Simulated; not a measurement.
# Sr4Cd2Sb4, a composed functional: a self-consistent calculation at fixed positions

Program: an electronic-structure code (development build), plane waves with its own PAW datasets. The cell is a slab in vacuum. It was generated, and needn't be a real material.

## Input

Lengths are in Å, energies in eV and positions fractional. Keys for the starting density, mixing and convergence are left out.

```yaml
crystal:
  lattice:
    - [4.546106, 0.0, 0.0]
    - [2.28008, 11.528567, 0.0]
    - [0.0, 0.0, 21.22363189]
  atoms:
    - { symbol: Sr, position: [0.216121, 0.630051, 0.50859777] }
    - { symbol: Sr, position: [0.530075, 0.96672, 0.58246018] }
    - { symbol: Sr, position: [0.365572, 0.166201, 0.41544231] }
    - { symbol: Sr, position: [0.326079, 0.308239, 0.58682206] }
    - { symbol: Cd, position: [0.04347, 0.923898, 0.44885557] }
    - { symbol: Cd, position: [0.827827, 0.373899, 0.47322551] }
    - { symbol: Sb, position: [0.891457, 0.154071, 0.52757628] }
    - { symbol: Sb, position: [0.739552, 0.517259, 0.59950304] }
    - { symbol: Sb, position: [0.276777, 0.421648, 0.40049696] }
    - { symbol: Sb, position: [0.603692, 0.805508, 0.46718413] }
kpoints:
  mp_grid: { grid: [4, 2, 1], shift: [0.0, 0.0, 0.0] }
magnetization:
  spin_polarized: false
scf:
  occupations: { method: methfessel_paxton, width: 0.0593 }
  lower_state_search: "off"
hamiltonian:
  pseudopotentials: { kind: paw }
  xc: { exchange: b88, correlation: vwn5 }
efield:
  axis: 3
  dipole_correction: true
  amplitude: -0.172
basis:
  ecutwfc: 420
```

## Result

- Free energy: -57320.1365 eV per cell, -5732.0137 eV per atom (its zero depends on the PAW datasets)
- Energy extrapolated to zero smearing: -57320.1355 eV per cell
- Valence electrons: 140
- k-points at the start of the run: 6
- Spin: not polarised

Electrons near each atom are the smooth valence density's integral over a sphere (radii in Å: Sr 1.40, Cd 1.40, Sb 1.40). The spheres may overlap, only waves up to 11 Å⁻¹ are summed, and the values aren't ionic charges.

| Atom | Electrons |
|---|---|
| Sr 1 | 8.08 |
| Sr 2 | 8.05 |
| Sr 3 | 8.09 |
| Sr 4 | 8.09 |
| Cd 5 | 18.85 |
| Cd 6 | 18.89 |
| Sb 7 | 13.36 |
| Sb 8 | 13.17 |
| Sb 9 | 13.21 |
| Sb 10 | 13.33 |

Long-wave Fourier components of the smooth valence density, as its integral over the cell times exp(-iG·r), in electrons:

| h k l | d, Å | Re | Im |
|---|---|---|---|
| 0 0 1 | 21.224 | -127 | -4.54 |
| 0 1 0 | 11.529 | -6.77 | -16.4 |
| 0 0 2 | 10.612 | 91.8 | 9.74 |
| 0 1 1 | 10.130 | 3.26 | 9.81 |
| 0 1 -1 | 10.130 | 3.99 | 17.2 |
| 0 1 2 | 7.808 | 3.04 | -0.05 |
| 0 1 -2 | 7.808 | 4.54 | -12.7 |
| 0 0 3 | 7.074 | -49.1 | -15.4 |
| 0 1 3 | 6.030 | -6.91 | -9.01 |
| 0 1 -3 | 6.030 | -14.6 | 5.55 |
| 0 2 0 | 5.764 | 12.3 | 30.3 |
| 0 2 1 | 5.563 | 3.59 | -23.7 |
| 0 2 -1 | 5.563 | -21.0 | -31.0 |
| 0 0 4 | 5.306 | 12.3 | 20.7 |

This state isn't known to be the ground state.
